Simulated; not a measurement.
# La2Sn4Si2Li, PBE: a self-consistent calculation at fixed positions

Program: an electronic-structure code (development build), plane waves with its own PAW datasets. The cell is a known structure type with other elements put in, at an estimated volume. It was generated, and needn't be a real material.

## Input

Lengths are in Å, energies in eV and positions fractional. Keys for the starting density, mixing and convergence are left out.

```yaml
crystal:
  lattice:
    - [4.330525, 0.0, 0.0]
    - [2.165263, -11.00199, 0.0]
    - [0.0, 0.0, -4.564692]
  atoms:
    - { symbol: La, position: [0.16537, 0.66926, 0.0] }
    - { symbol: La, position: [0.83463, 0.33074, 0.0] }
    - { symbol: Sn, position: [0.05651, 0.88698, 0.5] }
    - { symbol: Sn, position: [0.94349, 0.11302, 0.5] }
    - { symbol: Sn, position: [0.4433, 0.1134, 0.0] }
    - { symbol: Sn, position: [0.5567, 0.8866, 0.0] }
    - { symbol: Si, position: [0.28647, 0.42706, 0.5] }
    - { symbol: Si, position: [0.71353, 0.57294, 0.5] }
    - { symbol: Li, position: [0.0, 0.0, 0.0] }
kpoints:
  mp_grid: { grid: [4, 2, 4], shift: [0.0, 0.0, 0.5] }
magnetization:
  spin_polarized: false
scf:
  occupations: { method: fermi_dirac }
  lower_state_search: "off"
hamiltonian:
  pseudopotentials: { kind: paw }
  xc: pbe
basis:
  ecutwfc: 420
```

## Result

- Free energy: -38074.7927 eV per cell, -4230.5325 eV per atom (its zero depends on the PAW datasets)
- Energy extrapolated to zero smearing: -38074.7212 eV per cell
- Valence electrons: 89
- k-points at the start of the run: 12
- Spin: not polarised

Electrons near each atom are the smooth valence density's integral over a sphere (radii in Å: La 1.40, Sn 1.40, Si 1.40, Li 1.40). The spheres may overlap, only waves up to 11 Å⁻¹ are summed, and the values aren't ionic charges.

| Atom | Electrons |
|---|---|
| La 1 | 8.19 |
| La 2 | 8.19 |
| Sn 3 | 12.49 |
| Sn 4 | 12.49 |
| Sn 5 | 12.52 |
| Sn 6 | 12.52 |
| Si 7 | 3.03 |
| Si 8 | 3.03 |
| Li 9 | 3.69 |

Long-wave Fourier components of the smooth valence density, as its integral over the cell times exp(-iG·r), in electrons:

| h k l | d, Å | Re | Im |
|---|---|---|---|
| 0 1 0 | 11.002 | 26.9 | 0.00 |
| 0 2 0 | 5.501 | 4.35 | 0.00 |
| 0 0 1 | 4.565 | 11.3 | 0.00 |
| 1 0 0 | 4.249 | 7.71 | 0.00 |
| 1 1 0 | 4.249 | 7.71 | 0.00 |
| 0 1 1 | 4.216 | -0.03 | 0.00 |
| 0 1 -1 | 4.216 | -0.03 | 0.00 |
| 1 2 0 | 3.729 | -6.32 | 0.00 |
| 1 -1 0 | 3.729 | -6.32 | 0.00 |
| 0 3 0 | 3.667 | -8.24 | 0.00 |
| 0 2 1 | 3.513 | -5.19 | 0.00 |
| 0 2 -1 | 3.513 | -5.19 | 0.00 |
| 1 0 1 | 3.110 | -24.8 | 0.00 |
| 1 0 -1 | 3.110 | -24.8 | 0.00 |

This state isn't known to be the ground state.
